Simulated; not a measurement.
# S2Sc2Cu2, a composed functional: a self-consistent calculation at fixed positions

Program: an electronic-structure code (development build), plane waves with its own PAW datasets. The cell is a known structure type with other elements put in, at an estimated volume. It was generated, and needn't be a real material.

## Input

Lengths are in Å, energies in eV and positions fractional. Keys for the starting density, mixing and convergence are left out.

```yaml
crystal:
  lattice:
    - [3.930044, 0.0, 0.0]
    - [0.0, 3.930044, 0.0]
    - [0.0, 0.0, 6.537293]
  atoms:
    - { symbol: S, position: [0.25, 0.25, 0.723] }
    - { symbol: S, position: [0.75, 0.75, 0.277] }
    - { symbol: Sc, position: [0.25, 0.25, 0.151] }
    - { symbol: Sc, position: [0.75, 0.75, 0.849] }
    - { symbol: Cu, position: [0.75, 0.25, 0.5], spin: 1.0 }
    - { symbol: Cu, position: [0.25, 0.75, 0.5], spin: -1.0 }
kpoints:
  mp_grid: { grid: [3, 3, 2], shift: [0, 0, 0] }
magnetization:
  spin_polarized: true
scf:
  occupations: { method: cold, width: 0.0448 }
hamiltonian:
  pseudopotentials: { kind: paw }
  xc: { exchange: pbesol, correlation: pbesol, exx: { coeff: 0.19 } }
basis:
  ecutwfc: 420
```

## Result

The hybrid ran on the mesh above. Its free energy and density were then corrected to a 5×5×3 mesh, by adding the change that a PBEsol run showed between the two meshes.

- Free energy: -19208.0075 eV per cell, -3201.3346 eV per atom (its zero depends on the PAW datasets)
- Valence electrons: 72
- k-points at the start of the run: 6
- Spin: collinear, with every site's spin moment under 0.01 μB

Electrons near each atom are the smooth valence density's integral over a sphere (radii in Å: S 1.32, Sc 1.40, Cu 1.40). The spheres may overlap, only waves up to 11 Å⁻¹ are summed, and the values aren't ionic charges.

| Atom | Electrons |
|---|---|
| S 1 | 5.42 |
| S 2 | 5.42 |
| Sc 3 | 9.39 |
| Sc 4 | 9.39 |
| Cu 5 | 18.72 |
| Cu 6 | 18.72 |

Long-wave Fourier components of the smooth valence density, as its integral over the cell times exp(-iG·r), in electrons:

| h k l | d, Å | Re | Im |
|---|---|---|---|
| 0 0 1 | 6.537 | -26.2 | 0.00 |
| 0 1 1 | 3.368 | -5.06 | 0.00 |
| 0 1 -1 | 3.368 | 5.06 | 0.00 |
| 1 0 1 | 3.368 | -5.06 | 0.00 |
| 1 0 -1 | 3.368 | 5.06 | 0.00 |
| 0 0 2 | 3.269 | 20.7 | 0.00 |
| 1 1 0 | 2.779 | 12.0 | 0.00 |
| 1 -1 0 | 2.779 | -12.0 | 0.00 |
| 1 1 1 | 2.558 | -32.6 | 0.00 |
| 1 1 -1 | 2.558 | -32.6 | 0.00 |
| 1 -1 1 | 2.558 | 32.6 | 0.00 |
| 1 -1 -1 | 2.558 | 32.6 | 0.00 |
| 0 1 2 | 2.513 | -11.2 | 0.00 |
| 0 1 -2 | 2.513 | 11.2 | 0.00 |

This state isn't known to be the ground state.
